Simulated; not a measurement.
# PClHo2, a composed functional: a self-consistent calculation at fixed positions

Program: an electronic-structure code (development build), plane waves with its own PAW datasets. The cell is a known structure type with other elements put in, then strained and with its atoms displaced. It was generated, and needn't be a real material.

## Input

Lengths are in Å, energies in eV and positions fractional. Keys for the starting density, mixing and convergence are left out.

```yaml
crystal:
  lattice:
    - [2.15231, 3.776426, -0.183574]
    - [-2.135218, 3.766558, -0.033614]
    - [-2.386045, 1.047254, 7.035801]
  atoms:
    - { symbol: P, position: [0.403788, 0.002102, 0.507071] }
    - { symbol: Cl, position: [0.985753, 0.061669, 0.993301] }
    - { symbol: Ho, position: [0.37307, 0.52867, 0.737425] }
    - { symbol: Ho, position: [0.896631, 0.365226, 0.229953] }
kpoints:
  mp_grid: { grid: [5, 5, 3], shift: [0.0, 0.0, 0.0] }
magnetization:
  spin_polarized: false
scf:
  occupations: { method: fermi_dirac }
  lower_state_search: "off"
hamiltonian:
  pseudopotentials: { kind: paw }
  xc:
    exchange: { pbe: { weight: 1.0, kappa: 1.097, mu: 0.2604 } }
    correlation: lyp
basis:
  ecutwfc: 420
```

## Result

- Free energy: -24595.0956 eV per cell, -6148.7739 eV per atom (its zero depends on the PAW datasets)
- Energy extrapolated to zero smearing: -24594.4974 eV per cell
- Valence electrons: 54
- k-points at the start of the run: 38
- Spin: not polarised

Electrons near each atom are the smooth valence density's integral over a sphere (radii in Å: P 1.39, Cl 1.28, Ho 1.40). The spheres may overlap, only waves up to 11 Å⁻¹ are summed, and the values aren't ionic charges.

| Atom | Electrons |
|---|---|
| P 1 | 4.80 |
| Cl 2 | 6.39 |
| Ho 3 | 19.12 |
| Ho 4 | 19.17 |

Long-wave Fourier components of the smooth valence density, as its integral over the cell times exp(-iG·r), in electrons:

| h k l | d, Å | Re | Im |
|---|---|---|---|
| 0 0 1 | 6.976 | 2.58 | 0.54 |
| 1 1 0 | 3.745 | 13.5 | -9.53 |
| 0 1 1 | 3.682 | -12.9 | -8.08 |
| 1 0 -1 | 3.611 | -11.1 | 26.6 |
| 1 0 0 | 3.611 | 3.61 | -2.85 |
| 0 0 2 | 3.488 | -22.4 | -5.93 |
| 1 1 1 | 3.481 | -18.2 | 11.0 |
| 0 1 0 | 3.469 | -18.1 | -10.2 |
| 1 1 -1 | 3.144 | 26.3 | -14.8 |
| 0 1 2 | 3.078 | 25.7 | 10.7 |
| 1 0 -2 | 2.914 | 0.46 | 1.77 |
| 1 0 1 | 2.913 | 24.4 | -16.6 |
| 0 1 -1 | 2.737 | 13.1 | 1.32 |
| 1 1 2 | 2.723 | -9.68 | 2.18 |

This state isn't known to be the ground state.
